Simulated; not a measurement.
# B2Co2Sm, r2SCAN: a self-consistent calculation at fixed positions

Program: an electronic-structure code (development build), plane waves with its own PAW datasets. The cell is strained, with displaced atoms. It was generated, and needn't be a real material.

## Input

Lengths are in Å, energies in eV and positions fractional. Keys for the starting density, mixing and convergence are left out.

```yaml
crystal:
  lattice:
    - [-0.004006, 3.675085, -0.053566]
    - [3.646379, -0.004006, 0.037452]
    - [1.770281, 1.908349, -5.078521]
  atoms:
    - { symbol: B, position: [0.326251, 0.391464, 0.25217] }
    - { symbol: B, position: [0.630825, 0.622552, 0.748816] }
    - { symbol: Co, position: [0.744804, 0.256694, 0.518155], spin: 3.0 }
    - { symbol: Co, position: [0.246326, 0.753734, 0.489368], spin: -3.0 }
    - { symbol: Sm, position: [0.991625, 0.026108, 0.981537], spin: 5.0 }
kpoints:
  mp_grid: { grid: [5, 5, 4], shift: [0.5, 0.5, 0.0] }
magnetization:
  spin_polarized: true
scf:
  occupations: { method: fermi_dirac }
hamiltonian:
  pseudopotentials: { kind: paw }
  xc: r2scan
basis:
  ecutwfc: 500
```

## Result

- Free energy: -18834.5800 eV per cell, -3766.9160 eV per atom (its zero depends on the PAW datasets)
- Energy extrapolated to zero smearing: -18834.5039 eV per cell
- Valence electrons: 56
- k-points at the start of the run: 51
- Spin: collinear
- Total spin moment of the cell: about 6.0 μB

Electrons near each atom are the smooth valence density's integral over a sphere (radii in Å: B 1.15, Co 1.39, Sm 1.40). The spheres may overlap, only waves up to 11 Å⁻¹ are summed, and the values aren't ionic charges. The spin moments are the program's own, from other spheres that don't overlap.

| Atom | Electrons | Spin moment, μB |
|---|---|---|
| B 1 | 2.61 | -0.01 |
| B 2 | 2.66 | -0.03 |
| Co 3 | 16.93 | 1.14 |
| Co 4 | 16.92 | -0.76 |
| Sm 5 | 13.75 | 5.33 |

Long-wave Fourier components of the smooth valence density, as its integral over the cell times exp(-iG·r), in electrons:

| h k l | d, Å | Re | Im |
|---|---|---|---|
| 0 0 1 | 5.068 | -17.9 | 2.17 |
| 1 0 1 | 3.486 | 4.70 | 1.31 |
| 0 1 0 | 3.453 | 6.97 | -1.47 |
| 1 0 0 | 3.422 | 7.75 | 0.24 |
| 0 1 1 | 3.409 | 10.3 | -0.56 |
| 1 -1 0 | 2.590 | -13.9 | 0.56 |
| 1 1 1 | 2.586 | -13.6 | 0.87 |
| 0 0 2 | 2.534 | 27.3 | 0.59 |
| 1 0 2 | 2.523 | 12.1 | 2.07 |
| 0 1 -1 | 2.504 | 6.27 | -2.00 |
| 0 1 2 | 2.454 | 4.06 | 0.75 |
| 1 0 -1 | 2.452 | 10.5 | -0.10 |
| 1 -1 1 | 2.340 | 28.1 | 2.97 |
| 1 1 2 | 2.309 | 27.5 | -0.32 |

A later search on this cell and these settings reached a state 2.5 meV per atom lower, so the state above isn't the ground state. An open f shell has many self-consistent states, and a run often ends in a higher one.
